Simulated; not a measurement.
# NbNa8P2Cs, a composed functional: a self-consistent calculation at fixed positions

Program: an electronic-structure code (development build), plane waves with its own PAW datasets. The cell is disordered. It was generated, and needn't be a real material.

## Input

Lengths are in Å, energies in eV and positions fractional. Keys for the starting density, mixing and convergence are left out.

```yaml
crystal:
  lattice:
    - [7.329558, -0.667624, -0.946558]
    - [0.430279, 6.449808, 0.183654]
    - [0.898173, 0.411675, 7.773579]
  atoms:
    - { symbol: Nb, position: [0.871256, 0.087139, 0.487031] }
    - { symbol: Na, position: [0.434857, 0.502722, 0.584248] }
    - { symbol: Na, position: [0.02813, 0.404369, 0.736815] }
    - { symbol: Na, position: [0.207383, 0.857857, 0.726044] }
    - { symbol: Na, position: [0.270497, 0.668126, 0.224171] }
    - { symbol: Na, position: [0.263211, 0.174496, 0.346857] }
    - { symbol: Na, position: [0.378067, 0.31452, 0.965396] }
    - { symbol: Na, position: [0.603305, 0.98104, 0.189582] }
    - { symbol: Na, position: [0.014725, 0.013182, 0.047185] }
    - { symbol: P, position: [0.784076, 0.663364, 0.521313] }
    - { symbol: P, position: [0.654579, 0.196514, 0.752261] }
    - { symbol: Cs, position: [0.810636, 0.494914, 0.13754] }
kpoints:
  mp_grid: { grid: [3, 3, 3], shift: [0.0, 0.0, 0.0] }
magnetization:
  spin_polarized: false
scf:
  occupations: { method: fermi_dirac, width: 0.0265 }
  lower_state_search: "off"
hamiltonian:
  pseudopotentials: { kind: paw }
  xc: { exchange: slater, correlation: pbe }
basis:
  ecutwfc: 420
```

## Result

- Free energy: -22893.9560 eV per cell, -1907.8297 eV per atom (its zero depends on the PAW datasets)
- Energy extrapolated to zero smearing: -22893.9455 eV per cell
- Valence electrons: 104
- k-points at the start of the run: 14
- Spin: not polarised

Electrons near each atom are the smooth valence density's integral over a sphere (radii in Å: Nb 1.40, Na 1.40, P 1.39, Cs 1.40). The spheres may overlap, only waves up to 11 Å⁻¹ are summed, and the values aren't ionic charges.

| Atom | Electrons |
|---|---|
| Nb 1 | 10.91 |
| Na 2 | 8.31 |
| Na 3 | 8.32 |
| Na 4 | 8.23 |
| Na 5 | 8.26 |
| Na 6 | 8.32 |
| Na 7 | 8.32 |
| Na 8 | 8.29 |
| Na 9 | 8.27 |
| P 10 | 4.04 |
| P 11 | 4.06 |
| Cs 12 | 6.67 |

Long-wave Fourier components of the smooth valence density, as its integral over the cell times exp(-iG·r), in electrons:

| h k l | d, Å | Re | Im |
|---|---|---|---|
| 0 0 1 | 7.805 | -4.44 | -4.27 |
| 1 0 0 | 7.417 | 5.79 | -8.00 |
| 0 1 0 | 6.439 | 4.92 | -11.9 |
| 1 0 -1 | 5.419 | -4.37 | -10.1 |
| 1 0 1 | 5.335 | 1.65 | 1.20 |
| 0 1 1 | 5.196 | 4.62 | -11.0 |
| 1 -1 0 | 4.927 | 5.77 | 6.32 |
| 1 1 0 | 4.801 | 11.6 | 5.40 |
| 0 1 -1 | 4.766 | -2.88 | 9.27 |
| 1 -1 -1 | 4.320 | -7.25 | -7.40 |
| 1 1 1 | 4.194 | -4.98 | 10.4 |
| 1 -1 1 | 4.027 | 1.36 | -11.8 |
| 1 1 -1 | 3.992 | -7.10 | -4.29 |
| 0 0 2 | 3.902 | -5.18 | -14.8 |

This state isn't known to be the ground state.
